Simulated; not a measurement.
# Mn2Si2Np, PBE: a self-consistent calculation at fixed positions

Program: an electronic-structure code (development build), plane waves with its own PAW datasets. The cell matches entry 1538024 of the Crystallography Open Database, at 1.005 times its volume per atom.

## Input

Lengths are in Å, energies in eV and positions fractional. Keys for the starting density, mixing and convergence are left out.

```yaml
crystal:
  lattice:
    - [0.0, 3.901797, 0.0]
    - [3.901797, 0.0, 0.0]
    - [1.950899, 1.950899, -4.777322]
  atoms:
    - { symbol: Mn, position: [0.75, 0.25, 0.5] }
    - { symbol: Mn, position: [0.25, 0.75, 0.5] }
    - { symbol: Si, position: [0.375, 0.375, 0.25] }
    - { symbol: Si, position: [0.625, 0.625, 0.75] }
    - { symbol: Np, position: [0.0, 0.0, 0.0] }
kpoints:
  mp_grid: { grid: [5, 5, 4], shift: [0.5, 0.5, 0.5] }
magnetization:
  spin_polarized: false
scf:
  occupations: { method: fermi_dirac }
  lower_state_search: "off"
hamiltonian:
  pseudopotentials: { kind: paw }
  xc: pbe
basis:
  ecutwfc: 420
```

## Result

- Free energy: -23635.0735 eV per cell, -4727.0147 eV per atom (its zero depends on the PAW datasets)
- Energy extrapolated to zero smearing: -23634.8981 eV per cell
- Valence electrons: 53
- k-points at the start of the run: 30
- Spin: not polarised

Electrons near each atom are the smooth valence density's integral over a sphere (radii in Å: Mn 1.40, Si 1.40, Np 1.40). The spheres may overlap, only waves up to 11 Å⁻¹ are summed, and the values aren't ionic charges.

| Atom | Electrons |
|---|---|
| Mn 1 | 15.16 |
| Mn 2 | 15.16 |
| Si 3 | 4.11 |
| Si 4 | 4.11 |
| Np 5 | 12.08 |

Long-wave Fourier components of the smooth valence density, as the integral over the cell of the density times exp(-iG·r), in electrons:

| h k l | d, Å | Re | Im |
|---|---|---|---|
| 0 0 1 | 4.777 | -15.3 | 0.00 |
| 0 1 0 | 3.612 | 5.79 | 0.00 |
| 0 1 1 | 3.612 | 5.79 | 0.00 |
| 1 0 0 | 3.612 | 5.79 | 0.00 |
| 1 0 1 | 3.612 | 5.79 | 0.00 |
| 1 1 1 | 2.759 | -12.5 | 0.00 |
| 1 -1 0 | 2.759 | -12.5 | 0.00 |
| 0 1 2 | 2.467 | 5.35 | 0.00 |
| 1 0 2 | 2.467 | 5.35 | 0.00 |
| 0 1 -1 | 2.467 | 5.35 | 0.00 |
| 1 0 -1 | 2.467 | 5.35 | 0.00 |
| 1 1 2 | 2.389 | 21.9 | 0.00 |
| 1 1 0 | 2.389 | 21.9 | 0.00 |
| 1 -1 1 | 2.389 | 21.9 | 0.00 |

This state isn't known to be the ground state. Spin polarisation was switched off, and a magnetic state may lie much lower.
